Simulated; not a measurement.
# SiH4, a composed functional: a self-consistent calculation at fixed positions

Program: an electronic-structure code (development build), plane waves with its own PAW datasets. The system is an isolated atom, molecule or cluster in a periodic box.

## Input

Lengths are in Å, energies in eV and positions fractional. Keys for the starting density, mixing and convergence are left out.

```yaml
crystal:
  lattice:
    - [12.288238, 0.0, 0.0]
    - [0.0, 12.347315, 0.0]
    - [0.0, 0.0, 11.906527]
  atoms:
    - { symbol: Si, position: [0.49352438, 0.476371909, 0.486319944] }
    - { symbol: H, position: [0.409385856, 0.472316895, 0.424613644] }
    - { symbol: H, position: [0.590614144, 0.457541329, 0.422510329] }
    - { symbol: H, position: [0.50671579, 0.592572906, 0.529222853] }
    - { symbol: H, position: [0.484556725, 0.407427094, 0.577489671] }
kpoints:
  mp_grid: { grid: [1, 1, 1], shift: [0.0, 0.0, 0.0] }
magnetization:
  spin_polarized: false
scf:
  occupations: { method: gaussian, width: 0.1553 }
  lower_state_search: "off"
hamiltonian:
  pseudopotentials: { kind: paw }
  xc: { exchange: slater, correlation: pbe }
basis:
  ecutwfc: 420
```

## Result

- Free energy: -652.1739 eV per cell, -130.4348 eV per atom (its zero depends on the PAW datasets)
- Energy extrapolated to zero smearing: -652.1739 eV per cell
- Valence electrons: 8
- k-points at the start of the run: 1
- Spin: not polarised

Electrons near each atom are the smooth valence density's integral over a sphere (radii in Å: Si 1.40, H 0.66). The spheres may overlap, only waves up to 11 Å⁻¹ are summed, and the values aren't ionic charges.

| Atom | Electrons |
|---|---|
| Si 1 | 4.39 |
| H 2 | 0.83 |
| H 3 | 0.71 |
| H 4 | 0.66 |
| H 5 | 0.75 |

Long-wave Fourier components of the smooth valence density, as its integral over the cell times exp(-iG·r), in electrons:

| h k l | d, Å | Re | Im |
|---|---|---|---|
| 0 1 0 | 12.347 | -7.20 | -0.95 |
| 1 0 0 | 12.288 | -7.29 | -0.19 |
| 0 0 1 | 11.906 | -7.22 | -0.58 |
| 1 1 0 | 8.710 | 6.51 | 1.02 |
| 1 -1 0 | 8.710 | 6.59 | -0.65 |
| 0 1 1 | 8.571 | 6.41 | 1.43 |
| 0 1 -1 | 8.571 | 6.59 | 0.17 |
| 1 0 1 | 8.551 | 6.63 | 0.58 |
| 1 0 -1 | 8.551 | 6.56 | -0.23 |
| 1 1 1 | 7.030 | -5.85 | -1.38 |
| 1 1 -1 | 7.030 | -5.92 | -0.35 |
| 1 -1 1 | 7.030 | -6.04 | 0.12 |
| 1 -1 -1 | 7.030 | -5.89 | 0.95 |
| 0 2 0 | 6.174 | 5.19 | 1.62 |

This state isn't known to be the ground state.
